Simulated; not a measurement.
# F6CdPt, HSE06: a self-consistent calculation at fixed positions

Program: an electronic-structure code (development build), plane waves with its own PAW datasets. The cell is strained, with displaced atoms. It was generated, and needn't be a real material.

## Input

Lengths are in Å, energies in eV and positions fractional. Keys for the starting density, mixing and convergence are left out.

```yaml
crystal:
  lattice:
    - [4.932269, 0.095636, 0.146345]
    - [-2.383312, 4.342543, -0.034593]
    - [-2.29915, 1.458062, 4.804516]
  atoms:
    - { symbol: F, position: [0.24307, 0.077517, 0.787183] }
    - { symbol: F, position: [0.914436, 0.372607, 0.779075] }
    - { symbol: F, position: [0.624303, 0.754488, 0.787218] }
    - { symbol: F, position: [0.758715, 0.922803, 0.206245] }
    - { symbol: F, position: [0.080078, 0.620023, 0.214524] }
    - { symbol: F, position: [0.37139, 0.25056, 0.206175] }
    - { symbol: Cd, position: [0.499969, 0.496685, 0.500411] }
    - { symbol: Pt, position: [0.996792, 0.997849, 0.002406] }
kpoints:
  mp_grid: { grid: [3, 3, 2], shift: [0, 0, 0] }
magnetization:
  spin_polarized: false
scf:
  occupations: { method: fermi_dirac }
hamiltonian:
  pseudopotentials: { kind: paw }
  xc: hse06
basis:
  ecutwfc: 420
```

## Result

The hybrid ran on the mesh above. Its free energy and density were then corrected to a 4×4×4 mesh, by adding the change that a PBE run showed between the two meshes.

- Free energy: -25628.2849 eV per cell, -3203.5356 eV per atom (its zero depends on the PAW datasets)
- Valence electrons: 80
- k-points at the start of the run: 10
- Spin: not polarised

Electrons near each atom are the smooth valence density's integral over a sphere (radii in Å: F 0.96, Cd 1.40, Pt 1.40). The spheres may overlap, only waves up to 11 Å⁻¹ are summed, and the values aren't ionic charges.

| Atom | Electrons |
|---|---|
| F 1 | 6.87 |
| F 2 | 6.81 |
| F 3 | 6.77 |
| F 4 | 6.93 |
| F 5 | 6.81 |
| F 6 | 6.78 |
| Cd 7 | 18.63 |
| Pt 8 | 18.49 |

Long-wave Fourier components of the smooth valence density, as the integral over the cell of the density times exp(-iG·r), in electrons:

| h k l | d, Å | Re | Im |
|---|---|---|---|
| 0 0 1 | 4.858 | 6.65 | 0.04 |
| 1 0 0 | 4.250 | 0.11 | 0.31 |
| 0 1 0 | 4.183 | -0.32 | -0.38 |
| 1 -1 -1 | 4.015 | -0.03 | 0.84 |
| 0 1 1 | 3.785 | 30.7 | 0.66 |
| 1 -1 0 | 3.725 | 30.4 | 0.05 |
| 1 0 -1 | 3.650 | 29.7 | 0.70 |
| 1 0 1 | 2.882 | 21.1 | -0.27 |
| 0 1 -1 | 2.781 | 21.6 | 0.23 |
| 1 -1 -2 | 2.704 | 20.5 | 0.13 |
| 1 1 0 | 2.557 | 7.02 | 0.50 |
| 1 -2 -1 | 2.474 | 5.67 | -0.08 |
| 2 -1 -1 | 2.462 | 6.43 | 0.36 |
| 1 -1 1 | 2.448 | -2.94 | 0.03 |

This state isn't known to be the ground state.
